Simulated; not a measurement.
# O2LiCr, HSE06: a self-consistent calculation at fixed positions

Program: an electronic-structure code (development build), plane waves with its own PAW datasets. The cell is strained, with displaced atoms. It was generated, and needn't be a real material.

## Input

Lengths are in Å, energies in eV and positions fractional. Keys for the starting density, mixing and convergence are left out.

```yaml
crystal:
  lattice:
    - [2.879987, -0.088402, -0.08179]
    - [-1.516552, 2.637091, -0.005832]
    - [-0.084583, -1.818057, 4.799661]
  atoms:
    - { symbol: O, position: [0.218108, 0.468237, 0.719247] }
    - { symbol: O, position: [0.719768, 0.495684, 0.294182] }
    - { symbol: Li, position: [0.010485, 0.991698, 0.997999] }
    - { symbol: Cr, position: [0.55551, 0.042743, 0.505884], spin: 3.0 }
kpoints:
  mp_grid: { grid: [5, 5, 2], shift: [0, 0, 0] }
magnetization:
  spin_polarized: true
scf:
  occupations: { method: fermi_dirac }
hamiltonian:
  pseudopotentials: { kind: paw }
  xc: hse06
basis:
  ecutwfc: 420
```

## Result

The hybrid ran on the mesh above. Its free energy and density were then corrected to a 7×7×4 mesh, by adding the change that a PBE run showed between the two meshes.

- Free energy: -4719.3703 eV per cell, -1179.8426 eV per atom (its zero depends on the PAW datasets)
- Valence electrons: 29
- k-points at the start of the run: 26
- Spin: collinear
- Total spin moment of the cell: about 3.0 μB

Electrons near each atom are the smooth valence density's integral over a sphere (radii in Å: O 0.95, Li 1.40, Cr 1.40). The spheres may overlap, only waves up to 11 Å⁻¹ are summed, and the values aren't ionic charges. The spin moments are the program's own, from other spheres that don't overlap.

| Atom | Electrons | Spin moment, μB |
|---|---|---|
| O 1 | 5.88 | 0.05 |
| O 2 | 5.83 | 0.03 |
| Li 3 | 3.23 | 0.00 |
| Cr 4 | 14.63 | 2.17 |

Long-wave Fourier components of the smooth valence density, as the integral over the cell of the density times exp(-iG·r), in electrons:

| h k l | d, Å | Re | Im |
|---|---|---|---|
| 0 0 1 | 4.760 | -11.7 | 0.55 |
| 0 1 -1 | 2.564 | -5.20 | 2.16 |
| 1 -1 0 | 2.554 | -5.94 | 0.51 |
| 0 1 0 | 2.403 | 1.73 | -2.90 |
| 1 -1 1 | 2.401 | 1.98 | -1.41 |
| 1 0 0 | 2.386 | -5.68 | 2.55 |
| 0 0 2 | 2.380 | 2.80 | 0.03 |
| 1 0 -1 | 2.366 | 1.96 | -4.28 |
| 0 1 -2 | 2.136 | 14.6 | -0.11 |
| 1 -1 -1 | 2.125 | 14.9 | 0.27 |
| 1 0 1 | 1.958 | 13.1 | -1.60 |
| 1 0 -2 | 1.925 | -2.20 | 2.35 |
| 1 -1 2 | 1.884 | -2.59 | 0.81 |
| 0 1 1 | 1.881 | -2.73 | 2.09 |

This state isn't known to be the ground state. The atoms' spin moments are those before the correction to the finer mesh. A hybrid can settle in a wrong state on a partly filled d or f shell, so these values are doubtful.
